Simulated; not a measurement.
# CsB2, r2SCAN with spin-orbit coupling: a self-consistent calculation at fixed positions

Program: an electronic-structure code (development build), plane waves with its own PAW datasets. The cell is a known structure type with other elements put in, at an estimated volume. It was generated, and needn't be a real material.

## Input

Lengths are in Å, energies in eV and positions fractional. Keys for the starting density, mixing and convergence are left out.

```yaml
crystal:
  lattice:
    - [3.774204, 0.0, 0.0]
    - [-1.887102, 3.268557, 0.0]
    - [0.0, 0.0, 4.182876]
  atoms:
    - { symbol: Cs, position: [0.0, 0.0, 0.0] }
    - { symbol: B, position: [0.3333, 0.6667, 0.5] }
    - { symbol: B, position: [0.6666, 0.3333, 0.5] }
kpoints:
  mp_grid: { grid: [6, 6, 4], shift: [0.0, 0.0, 0.5] }
magnetization:
  noncollinear: true
  spin_orbit: true
scf:
  occupations: { method: fermi_dirac }
hamiltonian:
  pseudopotentials: { kind: paw_fr }
  xc: r2scan
basis:
  ecutwfc: 500
```

## Result

- Free energy: -5981.1668 eV per cell, -1993.7223 eV per atom (its zero depends on the PAW datasets)
- Energy extrapolated to zero smearing: -5981.1420 eV per cell
- Valence electrons: 15
- k-points at the start of the run: 26
- Spin: spinor wavefunctions, with every site's spin moment under 0.01 μB

Electrons near each atom are the smooth valence density's integral over a sphere (radii in Å: Cs 1.40, B 1.15). The spheres may overlap, only waves up to 11 Å⁻¹ are summed, and the values aren't ionic charges.

| Atom | Electrons |
|---|---|
| Cs 1 | 6.81 |
| B 2 | 2.39 |
| B 3 | 2.39 |

Long-wave Fourier components of the smooth valence density, as its integral over the cell times exp(-iG·r), in electrons:

| h k l | d, Å | Re | Im |
|---|---|---|---|
| 0 0 1 | 4.183 | 0.83 | 0.00 |
| 0 1 0 | 3.269 | 2.02 | 0.00 |
| 1 0 0 | 3.269 | 2.02 | 0.00 |
| 1 -1 0 | 3.269 | 2.02 | 0.00 |
| 0 1 1 | 2.575 | 3.01 | 0.00 |
| 0 1 -1 | 2.575 | 3.01 | 0.00 |
| 1 0 1 | 2.575 | 3.01 | 0.00 |
| 1 0 -1 | 2.575 | 3.01 | 0.00 |
| 1 -1 1 | 2.575 | 3.01 | 0.00 |
| 1 -1 -1 | 2.575 | 3.01 | 0.00 |
| 0 0 2 | 2.091 | 1.97 | 0.00 |
| 1 1 0 | 1.887 | 0.70 | 0.00 |
| 1 -2 0 | 1.887 | 0.70 | 0.00 |
| 2 -1 0 | 1.887 | 0.70 | 0.00 |

A later search on this cell and these settings reached a state 8.6 meV per atom lower, so the state above isn't the ground state.
